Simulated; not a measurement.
# Ca2Cr2O8, a composed functional: a self-consistent calculation at fixed positions

Program: an electronic-structure code (development build), plane waves with its own PAW datasets. The cell matches entry 1010939 of the Crystallography Open Database, at 0.988 times its volume per atom.

## Input

Lengths are in Å, energies in eV and positions fractional. Keys for the starting density, mixing and convergence are left out.

```yaml
crystal:
  lattice:
    - [-3.61054079, 3.61054079, 3.15735567]
    - [3.61054079, -3.61054079, 3.15735567]
    - [3.61054079, 3.61054079, -3.15735567]
  atoms:
    - { symbol: Ca, position: [0.0, 0.0, 0.0] }
    - { symbol: Ca, position: [0.75, 0.25, 0.5] }
    - { symbol: Cr, position: [0.5, 0.5, 0.0] }
    - { symbol: Cr, position: [0.25, 0.75, 0.5] }
    - { symbol: O, position: [0.51, 0.34, 0.17] }
    - { symbol: O, position: [0.09, 0.42, 0.33] }
    - { symbol: O, position: [0.17, 0.34, 0.83] }
    - { symbol: O, position: [0.09, 0.76, 0.67] }
    - { symbol: O, position: [0.24, 0.91, 0.33] }
    - { symbol: O, position: [0.66, 0.49, 0.83] }
    - { symbol: O, position: [0.58, 0.91, 0.67] }
    - { symbol: O, position: [0.66, 0.83, 0.17] }
kpoints:
  mp_grid: { grid: [4, 4, 4], shift: [0.5, 0.5, 0.5] }
magnetization:
  spin_polarized: false
scf:
  occupations: { method: fermi_dirac, width: 0.0287 }
  lower_state_search: "off"
hamiltonian:
  pseudopotentials: { kind: paw }
  xc: { exchange: r2scan, correlation: pbesol }
basis:
  ecutwfc: 500
```

## Result

- Free energy: -14991.3676 eV per cell, -1249.2806 eV per atom (its zero depends on the PAW datasets)
- Energy extrapolated to zero smearing: -14991.3676 eV per cell
- Valence electrons: 96
- k-points at the start of the run: 11
- Spin: not polarised

Electrons near each atom are the smooth valence density's integral over a sphere (radii in Å: Ca 1.40, Cr 1.40, O 0.95). The spheres may overlap, only waves up to 11 Å⁻¹ are summed, and the values aren't ionic charges.

| Atom | Electrons |
|---|---|
| Ca 1 | 8.41 |
| Ca 2 | 8.41 |
| Cr 3 | 17.84 |
| Cr 4 | 17.84 |
| O 5 | 5.83 |
| O 6 | 5.83 |
| O 7 | 5.83 |
| O 8 | 5.83 |
| O 9 | 5.83 |
| O 10 | 5.83 |
| O 11 | 5.83 |
| O 12 | 5.83 |

Long-wave Fourier components of the smooth valence density, as its integral over the cell times exp(-iG·r), in electrons:

| h k l | d, Å | Re | Im |
|---|---|---|---|
| 0 1 0 | 4.753 | -7.79 | 7.79 |
| 0 1 -1 | 4.753 | -7.79 | -7.79 |
| 1 0 0 | 4.753 | -7.79 | -7.79 |
| 1 0 -1 | 4.753 | -7.79 | 7.79 |
| 1 -1 1 | 3.611 | 42.2 | 0.00 |
| 1 -1 -1 | 3.611 | 42.2 | 0.00 |
| 2 -1 -1 | 2.875 | -10.7 | -10.7 |
| 0 1 1 | 2.875 | -10.7 | -10.7 |
| 0 1 -2 | 2.875 | -10.7 | 10.7 |
| 1 0 1 | 2.875 | -10.7 | 10.7 |
| 1 0 -2 | 2.875 | -10.7 | -10.7 |
| 1 -2 0 | 2.875 | -10.7 | 10.7 |
| 1 -2 1 | 2.875 | -10.7 | -10.7 |
| 2 -1 0 | 2.875 | -10.7 | 10.7 |

This state isn't known to be the ground state.
